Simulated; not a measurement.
# Nd4Sn2Zn10, PBE: a self-consistent calculation at fixed positions

Program: an electronic-structure code (development build), plane waves with its own PAW datasets. The cell matches entry 4335665 of the Crystallography Open Database, at 0.975 times its volume per atom.

## Input

Lengths are in Å, energies in eV and positions fractional. Keys for the starting density, mixing and convergence are left out.

```yaml
crystal:
  lattice:
    - [4.411805, 0.0, 0.0]
    - [2.205903, -8.18525, 0.0]
    - [0.0, 0.0, -8.989398]
  atoms:
    - { symbol: Nd, position: [0.79598, 0.40804, 0.75] }
    - { symbol: Nd, position: [0.20402, 0.59196, 0.25] }
    - { symbol: Nd, position: [0.0, 0.0, 0.0] }
    - { symbol: Nd, position: [0.0, 0.0, 0.5] }
    - { symbol: Sn, position: [0.44534, 0.10932, 0.75] }
    - { symbol: Sn, position: [0.55466, 0.89068, 0.25] }
    - { symbol: Zn, position: [0.18592, 0.62816, 0.89153] }
    - { symbol: Zn, position: [0.81408, 0.37184, 0.39153] }
    - { symbol: Zn, position: [0.81408, 0.37184, 0.10847] }
    - { symbol: Zn, position: [0.18592, 0.62816, 0.60847] }
    - { symbol: Zn, position: [0.34439, 0.31122, 0.98261] }
    - { symbol: Zn, position: [0.65561, 0.68878, 0.48261] }
    - { symbol: Zn, position: [0.65561, 0.68878, 0.01739] }
    - { symbol: Zn, position: [0.34439, 0.31122, 0.51739] }
    - { symbol: Zn, position: [0.60514, 0.78972, 0.75] }
    - { symbol: Zn, position: [0.39486, 0.21028, 0.25] }
kpoints:
  mp_grid: { grid: [4, 3, 2], shift: [0.0, 0.5, 0.5] }
magnetization:
  spin_polarized: false
scf:
  occupations: { method: fermi_dirac }
  lower_state_search: "off"
hamiltonian:
  pseudopotentials: { kind: paw }
  xc: pbe
basis:
  ecutwfc: 420
```

## Result

- Free energy: -74563.0663 eV per cell, -4660.1916 eV per atom (its zero depends on the PAW datasets)
- Energy extrapolated to zero smearing: -74561.7941 eV per cell
- Valence electrons: 204
- k-points at the start of the run: 7
- Spin: not polarised

Electrons near each atom are the smooth valence density's integral over a sphere (radii in Å: Nd 1.40, Sn 1.40, Zn 1.40). The spheres may overlap, only waves up to 11 Å⁻¹ are summed, and the values aren't ionic charges.

| Atom | Electrons |
|---|---|
| Nd 1 | 11.62 |
| Nd 2 | 11.62 |
| Nd 3 | 11.49 |
| Nd 4 | 11.49 |
| Sn 5 | 12.45 |
| Sn 6 | 12.45 |
| Zn 7 | 11.42 |
| Zn 8 | 11.42 |
| Zn 9 | 11.42 |
| Zn 10 | 11.42 |
| Zn 11 | 11.46 |
| Zn 12 | 11.46 |
| Zn 13 | 11.46 |
| Zn 14 | 11.46 |
| Zn 15 | 11.31 |
| Zn 16 | 11.31 |

Long-wave Fourier components of the smooth valence density, as its integral over the cell times exp(-iG·r), in electrons:

| h k l | d, Å | Re | Im |
|---|---|---|---|
| 0 1 0 | 8.185 | -19.0 | 0.00 |
| 0 1 1 | 6.052 | -8.70 | 0.00 |
| 0 1 -1 | 6.052 | 8.70 | 0.00 |
| 0 0 2 | 4.495 | 5.99 | 0.00 |
| 1 0 0 | 4.260 | -18.1 | 0.00 |
| 1 1 0 | 4.260 | -18.1 | 0.00 |
| 0 2 0 | 4.093 | -17.6 | 0.00 |
| 0 1 2 | 3.940 | -7.91 | 0.00 |
| 0 1 -2 | 3.940 | -7.91 | 0.00 |
| 1 0 1 | 3.849 | 4.20 | 0.00 |
| 1 0 -1 | 3.849 | -4.20 | 0.00 |
| 1 1 1 | 3.849 | -4.20 | 0.00 |
| 1 1 -1 | 3.849 | 4.20 | 0.00 |
| 0 2 1 | 3.725 | 15.7 | 0.00 |

This state isn't known to be the ground state.
